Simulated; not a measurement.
# C2Ru6, a composed functional: a self-consistent calculation at fixed positions

Program: an electronic-structure code (development build), plane waves with its own PAW datasets. The cell is a known structure type with other elements put in, at an estimated volume. It was generated, and needn't be a real material.

## Input

Lengths are in Å, energies in eV and positions fractional. Keys for the starting density, mixing and convergence are left out.

```yaml
crystal:
  lattice:
    - [5.247856, 0.0, 0.0]
    - [-2.623928, 4.54478, 0.0]
    - [0.0, 0.0, 4.186351]
  atoms:
    - { symbol: C, position: [0.3333, 0.6667, 0.25] }
    - { symbol: C, position: [0.6666, 0.3333, 0.75] }
    - { symbol: Ru, position: [0.833, 0.666, 0.25] }
    - { symbol: Ru, position: [0.167, 0.833, 0.75] }
    - { symbol: Ru, position: [0.334, 0.167, 0.25] }
    - { symbol: Ru, position: [0.167, 0.334, 0.75] }
    - { symbol: Ru, position: [0.833, 0.167, 0.25] }
    - { symbol: Ru, position: [0.666, 0.833, 0.75] }
kpoints:
  mp_grid: { grid: [4, 4, 4], shift: [0.0, 0.0, 0.5] }
magnetization:
  spin_polarized: false
scf:
  occupations: { method: fermi_dirac, width: 0.0525 }
  lower_state_search: "off"
hamiltonian:
  pseudopotentials: { kind: paw }
  xc: { exchange: r2scan, correlation: pbe }
basis:
  ecutwfc: 500
```

## Result

- Free energy: -35833.5494 eV per cell, -4479.1937 eV per atom (its zero depends on the PAW datasets)
- Energy extrapolated to zero smearing: -35833.5043 eV per cell
- Valence electrons: 104
- k-points at the start of the run: 14
- Spin: not polarised

Electrons near each atom are the smooth valence density's integral over a sphere (radii in Å: C 1.06, Ru 1.40). The spheres may overlap, only waves up to 11 Å⁻¹ are summed, and the values aren't ionic charges.

| Atom | Electrons |
|---|---|
| C 1 | 3.34 |
| C 2 | 3.34 |
| Ru 3 | 15.39 |
| Ru 4 | 15.39 |
| Ru 5 | 15.39 |
| Ru 6 | 15.39 |
| Ru 7 | 15.39 |
| Ru 8 | 15.39 |

Long-wave Fourier components of the smooth valence density, as its integral over the cell times exp(-iG·r), in electrons:

| h k l | d, Å | Re | Im |
|---|---|---|---|
| 0 1 0 | 4.545 | 9.45 | 0.00 |
| 1 0 0 | 4.545 | 9.45 | 0.00 |
| 1 -1 0 | 4.545 | 9.45 | 0.00 |
| 0 1 1 | 3.079 | -13.2 | 0.00 |
| 0 1 -1 | 3.079 | 13.2 | 0.00 |
| 1 0 1 | 3.079 | 13.2 | 0.00 |
| 1 0 -1 | 3.079 | -13.2 | 0.00 |
| 1 -1 1 | 3.079 | -13.2 | 0.00 |
| 1 -1 -1 | 3.079 | 13.2 | 0.00 |
| 1 1 0 | 2.624 | -13.1 | 0.00 |
| 1 -2 0 | 2.624 | -13.1 | 0.00 |
| 2 -1 0 | 2.624 | -13.1 | 0.00 |
| 0 2 0 | 2.272 | -22.5 | 0.00 |
| 2 0 0 | 2.272 | -22.5 | 0.00 |

This state isn't known to be the ground state.
